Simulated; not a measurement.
# Be2K2F8Pb, a composed functional: a self-consistent calculation at fixed positions

Program: an electronic-structure code (development build), plane waves with its own PAW datasets. The cell is strained, with displaced atoms. It was generated, and needn't be a real material.

## Input

Lengths are in Å, energies in eV and positions fractional. Keys for the starting density, mixing and convergence are left out.

```yaml
crystal:
  lattice:
    - [5.40664, 0.063069, -0.110952]
    - [-2.6487, 4.683817, 0.080814]
    - [-2.8241, 1.576896, 6.825962]
  atoms:
    - { symbol: Be, position: [0.403305, 0.613548, 0.217451] }
    - { symbol: Be, position: [0.587689, 0.378253, 0.773761] }
    - { symbol: K, position: [0.222449, 0.811369, 0.616942] }
    - { symbol: K, position: [0.784453, 0.198387, 0.378436] }
    - { symbol: F, position: [0.354411, 0.672229, 0.020457] }
    - { symbol: F, position: [0.693083, 0.346673, 0.007915] }
    - { symbol: Pb, position: [0.996109, 0.003675, 0.997506] }
    - { symbol: F, position: [0.290756, 0.738776, 0.286876] }
    - { symbol: F, position: [0.290863, 0.279626, 0.307467] }
    - { symbol: F, position: [0.744919, 0.738306, 0.286488] }
    - { symbol: F, position: [0.720523, 0.284454, 0.700278] }
    - { symbol: F, position: [0.266114, 0.265458, 0.711289] }
    - { symbol: F, position: [0.719802, 0.729406, 0.725621] }
kpoints:
  mp_grid: { grid: [4, 4, 3], shift: [0.0, 0.0, 0.5] }
magnetization:
  spin_polarized: false
scf:
  occupations: { method: cold, width: 0.022 }
  lower_state_search: "off"
hamiltonian:
  pseudopotentials: { kind: paw }
  xc: { exchange: { pbe: 0.75, rpbe: 0.25 }, correlation: pbe }
total_charge: 1
basis:
  ecutwfc: 420
```

## Result

- Free energy: -21662.1842 eV per cell, -1666.3219 eV per atom (its zero depends on the PAW datasets)
- Energy extrapolated to zero smearing: -21662.1839 eV per cell
- Valence electrons: 91
- k-points at the start of the run: 26
- Spin: not polarised

Electrons near each atom are the smooth valence density's integral over a sphere (radii in Å: Be 1.31, K 1.40, F 0.96, Pb 1.40). The spheres may overlap, only waves up to 11 Å⁻¹ are summed, and the values aren't ionic charges.

| Atom | Electrons |
|---|---|
| Be 1 | 7.98 |
| Be 2 | 6.71 |
| K 3 | 7.84 |
| K 4 | 7.85 |
| F 5 | 6.82 |
| F 6 | 6.69 |
| Pb 7 | 11.52 |
| F 8 | 6.77 |
| F 9 | 6.70 |
| F 10 | 6.70 |
| F 11 | 6.78 |
| F 12 | 6.75 |
| F 13 | 6.69 |

Long-wave Fourier components of the smooth valence density, as its integral over the cell times exp(-iG·r), in electrons:

| h k l | d, Å | Re | Im |
|---|---|---|---|
| 0 0 1 | 6.757 | 4.18 | -1.02 |
| 1 0 0 | 4.581 | -1.65 | 1.24 |
| 0 1 0 | 4.580 | 1.65 | 0.17 |
| 1 -1 -1 | 4.564 | -1.30 | 0.22 |
| 1 0 -1 | 4.341 | 7.23 | 1.22 |
| 0 1 1 | 4.293 | 6.39 | 2.17 |
| 1 -1 0 | 4.155 | 6.09 | 0.16 |
| 1 -1 -2 | 3.495 | -3.11 | -2.75 |
| 0 1 -1 | 3.432 | -5.06 | 1.62 |
| 1 0 1 | 3.409 | -1.66 | 2.71 |
| 0 0 2 | 3.379 | -10.9 | -0.72 |
| 1 0 -2 | 3.127 | 13.6 | -1.20 |
| 0 1 2 | 3.092 | 11.9 | -0.33 |
| 1 -1 1 | 2.993 | 13.6 | 2.61 |

This state isn't known to be the ground state.
